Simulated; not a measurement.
# Cl2N2Ti2, r2SCAN: a self-consistent calculation at fixed positions

Program: an electronic-structure code (development build), plane waves with its own PAW datasets. The cell matches entry 1537490 of the Crystallography Open Database, at 1.027 times its volume per atom.

## Input

Lengths are in Å, energies in eV and positions fractional. Keys for the starting density, mixing and convergence are left out.

```yaml
crystal:
  lattice:
    - [3.971688, 0.0, 0.0]
    - [0.0, 3.286706, 0.0]
    - [0.0, 0.0, 7.871751]
  atoms:
    - { symbol: Cl, position: [0.0, 0.0, 0.33] }
    - { symbol: Cl, position: [0.5, 0.5, 0.67] }
    - { symbol: "N", position: [0.0, 0.0, 0.95] }
    - { symbol: "N", position: [0.5, 0.5, 0.05] }
    - { symbol: Ti, position: [0.0, 0.5, 0.1] }
    - { symbol: Ti, position: [0.5, 0.0, 0.9] }
kpoints:
  mp_grid: { grid: [5, 6, 3], shift: [0.0, 0.0, 0.5] }
magnetization:
  spin_polarized: false
scf:
  occupations: { method: gaussian, width: 0.0246 }
  lower_state_search: "off"
hamiltonian:
  pseudopotentials: { kind: paw }
  xc: r2scan
basis:
  ecutwfc: 500
```

## Result

- Free energy: -7956.2961 eV per cell, -1326.0493 eV per atom (its zero depends on the PAW datasets)
- Energy extrapolated to zero smearing: -7956.2961 eV per cell
- Valence electrons: 48
- k-points at the start of the run: 24
- Spin: not polarised

Electrons near each atom are the smooth valence density's integral over a sphere (radii in Å: Cl 1.28, N 1.02, Ti 1.40). The spheres may overlap, only waves up to 11 Å⁻¹ are summed, and the values aren't ionic charges.

| Atom | Electrons |
|---|---|
| Cl 1 | 6.25 |
| Cl 2 | 6.25 |
| N 3 | 5.02 |
| N 4 | 5.02 |
| Ti 5 | 11.45 |
| Ti 6 | 11.45 |

Long-wave Fourier components of the smooth valence density, as its integral over the cell times exp(-iG·r), in electrons:

| h k l | d, Å | Re | Im |
|---|---|---|---|
| 0 0 1 | 7.872 | 20.5 | 0.00 |
| 0 0 2 | 3.936 | 6.91 | 0.00 |
| 1 0 1 | 3.546 | 0.00 | -14.5 |
| 1 0 -1 | 3.546 | 0.00 | 14.5 |
| 0 1 1 | 3.033 | 0.00 | 4.29 |
| 0 1 -1 | 3.033 | 0.00 | -4.29 |
| 1 0 2 | 2.796 | 0.00 | -3.83 |
| 1 0 -2 | 2.796 | 0.00 | 3.83 |
| 0 0 3 | 2.624 | 5.41 | 0.00 |
| 1 1 0 | 2.532 | -1.17 | 0.00 |
| 1 -1 0 | 2.532 | -1.17 | 0.00 |
| 0 1 2 | 2.523 | 0.00 | 19.6 |
| 0 1 -2 | 2.523 | 0.00 | -19.6 |
| 1 1 1 | 2.410 | -6.45 | 0.00 |

This state isn't known to be the ground state.
